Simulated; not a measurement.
# Ba2ZnN2, r2SCAN: a self-consistent calculation at fixed positions

Program: an electronic-structure code (development build), plane waves with its own PAW datasets. The cell matches entry 1005020 of the Crystallography Open Database, at 0.987 times its volume per atom.

## Input

Lengths are in Å, energies in eV and positions fractional. Keys for the starting density, mixing and convergence are left out.

```yaml
crystal:
  lattice:
    - [0.0, 4.133782, 0.0]
    - [4.133782, 0.0, 0.0]
    - [2.066891, 2.066891, -6.49886]
  atoms:
    - { symbol: Ba, position: [0.3443, 0.3443, 0.3114] }
    - { symbol: Ba, position: [0.6557, 0.6557, 0.6886] }
    - { symbol: Zn, position: [0.0, 0.0, 0.0] }
    - { symbol: "N", position: [0.1411, 0.1411, 0.7178] }
    - { symbol: "N", position: [0.8589, 0.8589, 0.2822] }
kpoints:
  mp_grid: { grid: [5, 5, 3], shift: [0.5, 0.5, 0.5] }
magnetization:
  spin_polarized: false
scf:
  occupations: { method: fermi_dirac, width: 0.0395 }
  lower_state_search: "off"
hamiltonian:
  pseudopotentials: { kind: paw }
  xc: r2scan
basis:
  ecutwfc: 500
```

## Result

- Free energy: -16027.2733 eV per cell, -3205.4547 eV per atom (its zero depends on the PAW datasets)
- Energy extrapolated to zero smearing: -16027.2733 eV per cell
- Valence electrons: 42
- k-points at the start of the run: 24
- Spin: not polarised

Electrons near each atom are the smooth valence density's integral over a sphere (radii in Å: Ba 1.40, Zn 1.40, N 1.02). The spheres may overlap, only waves up to 11 Å⁻¹ are summed, and the values aren't ionic charges.

| Atom | Electrons |
|---|---|
| Ba 1 | 7.40 |
| Ba 2 | 7.40 |
| Zn 3 | 11.99 |
| N 4 | 4.77 |
| N 5 | 4.77 |

Long-wave Fourier components of the smooth valence density, as its integral over the cell times exp(-iG·r), in electrons:

| h k l | d, Å | Re | Im |
|---|---|---|---|
| 0 0 1 | 6.499 | 3.16 | 0.00 |
| 0 1 0 | 3.939 | 9.22 | 0.00 |
| 0 1 1 | 3.939 | 9.22 | 0.00 |
| 1 0 0 | 3.939 | 9.22 | 0.00 |
| 1 0 1 | 3.939 | 9.22 | 0.00 |
| 0 0 2 | 3.249 | -4.19 | 0.00 |
| 0 1 2 | 2.991 | 8.84 | 0.00 |
| 0 1 -1 | 2.991 | 8.84 | 0.00 |
| 1 0 2 | 2.991 | 8.84 | 0.00 |
| 1 0 -1 | 2.991 | 8.84 | 0.00 |
| 1 1 1 | 2.923 | 21.7 | 0.00 |
| 1 -1 0 | 2.923 | 21.7 | 0.00 |
| 1 1 0 | 2.666 | 4.49 | 0.00 |
| 1 1 2 | 2.666 | 4.49 | 0.00 |

This state isn't known to be the ground state.
